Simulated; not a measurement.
# TmInNi4, a composed functional: a self-consistent calculation at fixed positions

Program: an electronic-structure code (development build), plane waves with its own PAW datasets. The cell matches entry 7222521 of the Crystallography Open Database, at 1.026 times its volume per atom.

## Input

Lengths are in Å, energies in eV and positions fractional. Keys for the starting density, mixing and convergence are left out.

```yaml
crystal:
  lattice:
    - [0.0, 3.527199, 3.527199]
    - [3.527199, 0.0, 3.527199]
    - [3.527199, 3.527199, 0.0]
  atoms:
    - { symbol: Tm, position: [0.75, 0.75, 0.75] }
    - { symbol: In, position: [0.0, 0.0, 0.0] }
    - { symbol: Ni, position: [0.37437, 0.37437, 0.37437] }
    - { symbol: Ni, position: [0.87689, 0.37437, 0.37437] }
    - { symbol: Ni, position: [0.37437, 0.37437, 0.87689] }
    - { symbol: Ni, position: [0.37437, 0.87689, 0.37437] }
kpoints:
  mp_grid: { grid: [5, 5, 5], shift: [0.0, 0.0, 0.0] }
magnetization:
  spin_polarized: false
scf:
  occupations: { method: cold, width: 0.1419 }
hamiltonian:
  pseudopotentials: { kind: paw }
  xc: { exchange: r2scan, correlation: pbe }
basis:
  ecutwfc: 500
```

## Result

- Free energy: -41911.3534 eV per cell, -6985.2256 eV per atom (its zero depends on the PAW datasets)
- Energy extrapolated to zero smearing: -41911.3440 eV per cell
- Valence electrons: 108
- k-points at the start of the run: 63 (the crystal's symmetry wasn't imposed)
- Spin: not polarised

Electrons near each atom are the smooth valence density's integral over a sphere (radii in Å: Tm 1.40, In 1.40, Ni 1.38). The spheres may overlap, only waves up to 11 Å⁻¹ are summed, and the values aren't ionic charges.

| Atom | Electrons |
|---|---|
| Tm 1 | 20.89 |
| In 2 | 11.44 |
| Ni 3 | 17.76 |
| Ni 4 | 17.76 |
| Ni 5 | 17.76 |
| Ni 6 | 17.76 |

Long-wave Fourier components of the smooth valence density, as its integral over the cell times exp(-iG·r), in electrons:

| h k l | d, Å | Re | Im |
|---|---|---|---|
| 0 1 0 | 4.073 | -12.1 | -3.71 |
| 1 0 0 | 4.073 | -12.1 | -3.71 |
| 0 0 1 | 4.073 | -12.1 | -3.71 |
| 1 1 1 | 4.073 | -12.1 | 3.71 |
| 0 1 1 | 3.527 | -9.02 | 0.00 |
| 1 0 1 | 3.527 | -9.02 | 0.00 |
| 1 1 0 | 3.527 | -9.02 | 0.00 |
| 1 -1 0 | 2.494 | 20.2 | 0.00 |
| 0 1 -1 | 2.494 | 20.2 | 0.00 |
| 1 0 -1 | 2.494 | 20.2 | 0.00 |
| 1 2 1 | 2.494 | 20.2 | 0.00 |
| 2 1 1 | 2.494 | 20.2 | 0.00 |
| 1 1 2 | 2.494 | 20.2 | 0.00 |
| 0 2 1 | 2.127 | 20.8 | -27.8 |

This state isn't known to be the ground state.
